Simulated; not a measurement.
# C8H8, a composed functional: a self-consistent calculation at fixed positions

Program: an electronic-structure code (development build), plane waves with its own PAW datasets. The cell is a slab in vacuum. It was generated, and needn't be a real material.

## Input

Lengths are in Å, energies in eV and positions fractional. Keys for the starting density, mixing and convergence are left out.

```yaml
crystal:
  lattice:
    - [5.575578, 0.0, 0.0]
    - [-0.544865, -5.344177, 0.0]
    - [0.0, 0.0, 21.4853503]
  atoms:
    - { symbol: C, position: [0.325775, 0.346478, 0.57365986] }
    - { symbol: C, position: [0.425479, 0.455075, 0.6043816] }
    - { symbol: C, position: [0.127074, 0.791789, 0.47055858] }
    - { symbol: C, position: [0.771052, 0.936087, 0.51170239] }
    - { symbol: C, position: [0.997886, 0.149477, 0.42558313] }
    - { symbol: C, position: [0.777125, 0.12347, 0.46746109] }
    - { symbol: C, position: [0.152389, 0.999306, 0.43377988] }
    - { symbol: C, position: [0.928885, 0.780331, 0.5066243] }
    - { symbol: H, position: [0.250001, 0.656707, 0.46973552] }
    - { symbol: H, position: [0.605475, 0.920302, 0.53348306] }
    - { symbol: H, position: [0.996861, 0.272824, 0.3988734] }
    - { symbol: H, position: [0.681878, 0.274115, 0.47268144] }
    - { symbol: H, position: [0.295208, 0.991401, 0.39561841] }
    - { symbol: H, position: [0.935269, 0.61636, 0.53663898] }
    - { symbol: H, position: [0.220107, 0.228432, 0.53905906] }
    - { symbol: H, position: [0.687574, 0.66264, 0.39672937] }
kpoints:
  mp_grid: { grid: [3, 4, 1], shift: [0.5, 0.0, 0.0] }
magnetization:
  spin_polarized: false
scf:
  occupations: { method: fermi_dirac, width: 0.0297 }
  lower_state_search: "off"
hamiltonian:
  pseudopotentials: { kind: paw }
  xc:
    exchange: { pbe: { weight: 1.0, kappa: 0.996, mu: 0.141 } }
    correlation: lyp
efield:
  axis: 3
  dipole_correction: true
  amplitude: -0.052
basis:
  ecutwfc: 420
```

## Result

- Free energy: -2086.6466 eV per cell, -130.4154 eV per atom (its zero depends on the PAW datasets)
- Energy extrapolated to zero smearing: -2086.6094 eV per cell
- Valence electrons: 40
- k-points at the start of the run: 7
- Spin: not polarised

Electrons near each atom are the smooth valence density's integral over a sphere (radii in Å: C 1.06, H 0.66). The spheres may overlap, only waves up to 11 Å⁻¹ are summed, and the values aren't ionic charges.

| Atom | Electrons |
|---|---|
| C 1 | 5.08 |
| C 2 | 4.66 |
| C 3 | 4.89 |
| C 4 | 5.00 |
| C 5 | 5.04 |
| C 6 | 4.58 |
| C 7 | 5.01 |
| C 8 | 5.01 |
| H 9 | 0.92 |
| H 10 | 0.94 |
| H 11 | 1.20 |
| H 12 | 0.96 |
| H 13 | 0.81 |
| H 14 | 0.87 |
| H 15 | 0.81 |
| H 16 | 0.42 |

Long-wave Fourier components of the smooth valence density, as the integral over the cell of the density times exp(-iG·r), in electrons:

| h k l | d, Å | Re | Im |
|---|---|---|---|
| 0 0 1 | 21.485 | -36.7 | -1.66 |
| 0 0 2 | 10.743 | 27.9 | 3.24 |
| 0 0 3 | 7.162 | -16.7 | -4.54 |
| 1 0 0 | 5.547 | 7.38 | -1.67 |
| 0 0 4 | 5.371 | 6.67 | 5.29 |
| 1 0 1 | 5.371 | -6.35 | -4.48 |
| 1 0 -1 | 5.371 | -8.55 | 6.08 |
| 0 1 0 | 5.344 | 7.06 | -1.03 |
| 0 1 1 | 5.186 | -6.78 | -5.27 |
| 0 1 -1 | 5.186 | -7.66 | 5.76 |
| 1 0 2 | 4.929 | 5.85 | 10.3 |
| 1 0 -2 | 4.929 | 9.13 | -7.38 |
| 0 1 2 | 4.785 | 6.88 | 11.0 |
| 0 1 -2 | 4.785 | 8.09 | -7.40 |

This state isn't known to be the ground state.
